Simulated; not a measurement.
# Ga2Se, BLYP: a self-consistent calculation at fixed positions

Program: an electronic-structure code (development build), plane waves with its own PAW datasets. The cell is a known structure type with other elements put in, at an estimated volume. It was generated, and needn't be a real material.

## Input

Lengths are in Å, energies in eV and positions fractional. Keys for the starting density, mixing and convergence are left out.

```yaml
crystal:
  lattice:
    - [4.186133, 0.0, 0.0]
    - [-2.093066, 3.625299, 0.0]
    - [0.0, 0.0, 4.192001]
  atoms:
    - { symbol: Ga, position: [0.3333, 0.6667, 0.5] }
    - { symbol: Ga, position: [0.6666, 0.3333, 0.5] }
    - { symbol: Se, position: [0.0, 0.0, 0.0] }
kpoints:
  mp_grid: { grid: [5, 5, 4], shift: [0.0, 0.0, 0.0] }
magnetization:
  spin_polarized: false
scf:
  occupations: { method: fermi_dirac, width: 0.0602 }
  lower_state_search: "off"
hamiltonian:
  pseudopotentials: { kind: paw }
  xc: blyp
basis:
  ecutwfc: 420
```

## Result

- Free energy: -13065.6295 eV per cell, -4355.2098 eV per atom (its zero depends on the PAW datasets)
- Energy extrapolated to zero smearing: -13065.6261 eV per cell
- Valence electrons: 42
- k-points at the start of the run: 27
- Spin: not polarised

Electrons near each atom are the smooth valence density's integral over a sphere (radii in Å: Ga 1.40, Se 1.40). The spheres may overlap, only waves up to 11 Å⁻¹ are summed, and the values aren't ionic charges.

| Atom | Electrons |
|---|---|
| Ga 1 | 12.10 |
| Ga 2 | 12.10 |
| Se 3 | 14.88 |

Long-wave Fourier components of the smooth valence density, as its integral over the cell times exp(-iG·r), in electrons:

| h k l | d, Å | Re | Im |
|---|---|---|---|
| 0 0 1 | 4.192 | -8.07 | 0.00 |
| 0 1 0 | 3.625 | 2.24 | 0.00 |
| 1 0 0 | 3.625 | 2.24 | 0.00 |
| 1 -1 0 | 3.625 | 2.24 | 0.00 |
| 0 1 1 | 2.742 | 18.9 | 0.00 |
| 0 1 -1 | 2.742 | 18.9 | 0.00 |
| 1 0 1 | 2.742 | 18.9 | 0.00 |
| 1 0 -1 | 2.742 | 18.9 | 0.00 |
| 1 -1 1 | 2.742 | 18.9 | 0.00 |
| 1 -1 -1 | 2.742 | 18.9 | 0.00 |
| 0 0 2 | 2.096 | 22.7 | 0.00 |
| 1 1 0 | 2.093 | 22.4 | 0.00 |
| 1 -2 0 | 2.093 | 22.4 | 0.00 |
| 2 -1 0 | 2.093 | 22.4 | 0.01 |

This state isn't known to be the ground state.
